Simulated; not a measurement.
# O3NdCr, a composed functional +U: a self-consistent calculation at fixed positions

Program: an electronic-structure code (development build), plane waves with its own PAW datasets. The cell is disordered. It was generated, and needn't be a real material.

## Input

Lengths are in Å, energies in eV and positions fractional. Keys for the starting density, mixing and convergence are left out.

```yaml
crystal:
  lattice:
    - [4.261821, -0.705516, -0.253213]
    - [0.052345, 3.94143, -0.132722]
    - [-0.781464, -0.36259, 3.70439]
  atoms:
    - { symbol: O, position: [0.3081, 0.128577, 0.983978] }
    - { symbol: O, position: [0.999654, 0.124686, 0.634834] }
    - { symbol: O, position: [0.535188, 0.739414, 0.836674] }
    - { symbol: Nd, position: [0.052289, 0.61655, 0.183928] }
    - { symbol: Cr, position: [0.540835, 0.252014, 0.543558] }
kpoints:
  mp_grid: { grid: [5, 5, 5], shift: [0.5, 0.0, 0.0] }
magnetization:
  spin_polarized: false
scf:
  occupations: { method: fermi_dirac, width: 0.0404 }
hamiltonian:
  pseudopotentials: { kind: paw }
  xc: { exchange: rpw86, correlation: vwn5 }
  hubbard:
    projectors: all-electron-ortho-atomic
    sites: [{ species: Cr, l: d, u_eff: 4.31 }]
basis:
  ecutwfc: 420
```

## Result

- Free energy: -12622.1991 eV per cell, -2524.4398 eV per atom (its zero depends on the PAW datasets)
- Energy extrapolated to zero smearing: -12622.1569 eV per cell
- Valence electrons: 46
- k-points at the start of the run: 63
- Spin: not polarised

Electrons near each atom are the smooth valence density's integral over a sphere (radii in Å: O 0.95, Nd 1.40, Cr 1.40). The spheres may overlap, only waves up to 11 Å⁻¹ are summed, and the values aren't ionic charges.

| Atom | Electrons |
|---|---|
| O 1 | 5.69 |
| O 2 | 5.68 |
| O 3 | 5.64 |
| Nd 4 | 11.58 |
| Cr 5 | 13.40 |

Eigenvalues of the Hubbard occupation matrices (for one spin):

- Cr 5 3d: 0.12 0.14 0.31 0.85 0.93

Long-wave Fourier components of the smooth valence density, as the integral over the cell of the density times exp(-iG·r), in electrons:

| h k l | d, Å | Re | Im |
|---|---|---|---|
| 1 0 0 | 4.123 | -4.01 | -3.72 |
| 0 1 0 | 3.841 | 0.20 | -7.08 |
| 0 0 1 | 3.632 | -2.59 | 3.86 |
| 1 0 -1 | 3.182 | 7.96 | 2.27 |
| 1 -1 0 | 3.116 | -2.13 | -8.39 |
| 0 1 -1 | 2.903 | -6.11 | 5.24 |
| 1 1 0 | 2.580 | -1.80 | 4.53 |
| 1 1 -1 | 2.460 | -16.0 | -11.5 |
| 1 -1 -1 | 2.441 | 4.98 | -3.16 |
| 0 1 1 | 2.436 | 3.34 | 15.4 |
| 1 0 1 | 2.422 | 0.91 | -12.5 |
| 1 -1 1 | 2.296 | -3.56 | 9.43 |
| 2 0 0 | 2.061 | 12.4 | -4.56 |
| 2 0 -1 | 2.044 | -7.49 | 0.05 |

This state isn't known to be the ground state. Spin polarisation was switched off, and a magnetic state may lie much lower.
